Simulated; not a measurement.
# BCH5, BLYP: a self-consistent calculation at fixed positions

Program: an electronic-structure code (development build), plane waves with its own PAW datasets. The system is an isolated atom, molecule or cluster in a periodic box.

## Input

Lengths are in Å, energies in eV and positions fractional. Keys for the starting density, mixing and convergence are left out.

```yaml
crystal:
  lattice:
    - [14.219944, 0.0, 0.0]
    - [0.0, 13.343207, 0.0]
    - [0.0, 0.0, 13.536609]
  atoms:
    - { symbol: B, position: [0.553365276, 0.490648252, 0.50780727] }
    - { symbol: C, position: [0.435227253, 0.483333057, 0.50572257] }
    - { symbol: H, position: [0.589983741, 0.472295654, 0.571130773] }
    - { symbol: H, position: [0.59173996, 0.502152621, 0.429859234] }
    - { symbol: H, position: [0.410972822, 0.564914579, 0.524500124] }
    - { symbol: H, position: [0.40826004, 0.435085421, 0.549382851] }
    - { symbol: H, position: [0.411787489, 0.473152313, 0.428869227] }
kpoints:
  mp_grid: { grid: [1, 1, 1], shift: [0.0, 0.0, 0.0] }
magnetization:
  spin_polarized: false
scf:
  occupations: { method: cold, width: 0.0191 }
  lower_state_search: "off"
hamiltonian:
  pseudopotentials: { kind: paw }
  xc: blyp
basis:
  ecutwfc: 420
```

## Result

- Free energy: -487.2616 eV per cell, -69.6088 eV per atom (its zero depends on the PAW datasets)
- Energy extrapolated to zero smearing: -487.2616 eV per cell
- Valence electrons: 12
- k-points at the start of the run: 1
- Spin: not polarised

Electrons near each atom are the smooth valence density's integral over a sphere (radii in Å: B 1.15, C 1.06, H 0.66). The spheres may overlap, only waves up to 11 Å⁻¹ are summed, and the values aren't ionic charges.

| Atom | Electrons |
|---|---|
| B 1 | 3.29 |
| C 2 | 4.55 |
| H 3 | 0.95 |
| H 4 | 0.80 |
| H 5 | 0.77 |
| H 6 | 1.06 |
| H 7 | 0.86 |

Long-wave Fourier components of the smooth valence density, as its integral over the cell times exp(-iG·r), in electrons:

| h k l | d, Å | Re | Im |
|---|---|---|---|
| 1 0 0 | 14.220 | -10.4 | -1.08 |
| 0 0 1 | 13.537 | -11.3 | 0.29 |
| 0 1 0 | 13.343 | -11.5 | -0.91 |
| 1 0 1 | 9.805 | 9.88 | 0.84 |
| 1 0 -1 | 9.805 | 9.81 | 1.36 |
| 1 1 0 | 9.730 | 9.88 | 1.77 |
| 1 -1 0 | 9.730 | 10.1 | 0.18 |
| 0 1 1 | 9.503 | 10.9 | 0.59 |
| 0 1 -1 | 9.503 | 10.7 | 1.10 |
| 1 1 1 | 7.901 | -9.43 | -1.46 |
| 1 1 -1 | 7.901 | -9.21 | -2.02 |
| 1 -1 1 | 7.901 | -9.47 | -0.08 |
| 1 -1 -1 | 7.901 | -9.59 | -0.44 |
| 2 0 0 | 7.110 | 6.43 | 1.83 |

This state isn't known to be the ground state.
